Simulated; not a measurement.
# S2N4C2, PBE: a self-consistent calculation at fixed positions

Program: an electronic-structure code (development build), plane waves with its own PAW datasets. The cell is a known structure type with other elements put in, at an estimated volume. It was generated, and needn't be a real material.

## Input

Lengths are in Å, energies in eV and positions fractional. Keys for the starting density, mixing and convergence are left out.

```yaml
crystal:
  lattice:
    - [1.737282, 3.009058, 0.0]
    - [-1.737282, 3.009058, 0.0]
    - [0.0, 0.0, 10.154846]
  atoms:
    - { symbol: S, position: [0.0, 0.0, 0.5] }
    - { symbol: S, position: [0.0, 0.0, 0.0] }
    - { symbol: "N", position: [0.6667, 0.6666, 0.3805] }
    - { symbol: "N", position: [0.3334, 0.3333, 0.8805] }
    - { symbol: "N", position: [0.6667, 0.6666, 0.1195] }
    - { symbol: "N", position: [0.3333, 0.3333, 0.6195] }
    - { symbol: C, position: [0.6667, 0.6666, 0.25] }
    - { symbol: C, position: [0.3334, 0.3333, 0.75] }
kpoints:
  mp_grid: { grid: [6, 6, 2], shift: [0.0, 0.0, 0.5] }
magnetization:
  spin_polarized: false
scf:
  occupations: { method: fermi_dirac, width: 0.1355 }
  lower_state_search: "off"
hamiltonian:
  pseudopotentials: { kind: paw }
  xc: pbe
basis:
  ecutwfc: 420
```

## Result

- Free energy: -3830.7771 eV per cell, -478.8471 eV per atom (its zero depends on the PAW datasets)
- Energy extrapolated to zero smearing: -3830.5819 eV per cell
- Valence electrons: 40
- k-points at the start of the run: 36
- Spin: not polarised

Electrons near each atom are the smooth valence density's integral over a sphere (radii in Å: S 1.32, N 1.02, C 1.06). The spheres may overlap, only waves up to 11 Å⁻¹ are summed, and the values aren't ionic charges.

| Atom | Electrons |
|---|---|
| S 1 | 4.87 |
| S 2 | 4.87 |
| N 3 | 4.94 |
| N 4 | 4.94 |
| N 5 | 4.94 |
| N 6 | 4.94 |
| C 7 | 4.64 |
| C 8 | 4.64 |

Long-wave Fourier components of the smooth valence density, as its integral over the cell times exp(-iG·r), in electrons:

| h k l | d, Å | Re | Im |
|---|---|---|---|
| 0 0 2 | 5.077 | 3.59 | 0.00 |
| 0 1 0 | 3.009 | -3.86 | 0.00 |
| 1 0 0 | 3.009 | -3.85 | 0.00 |
| 1 1 0 | 3.009 | -3.85 | 0.00 |
| 0 1 1 | 2.885 | 11.1 | 0.00 |
| 0 1 -1 | 2.885 | -11.1 | 0.00 |
| 1 0 1 | 2.885 | 11.1 | 0.00 |
| 1 0 -1 | 2.885 | -11.1 | 0.00 |
| 1 1 1 | 2.885 | -11.1 | 0.00 |
| 1 1 -1 | 2.885 | 11.1 | 0.00 |
| 0 1 2 | 2.589 | 5.07 | 0.00 |
| 0 1 -2 | 2.589 | 5.07 | 0.00 |
| 1 0 2 | 2.589 | 5.07 | 0.00 |
| 1 0 -2 | 2.589 | 5.07 | 0.00 |

This state isn't known to be the ground state.
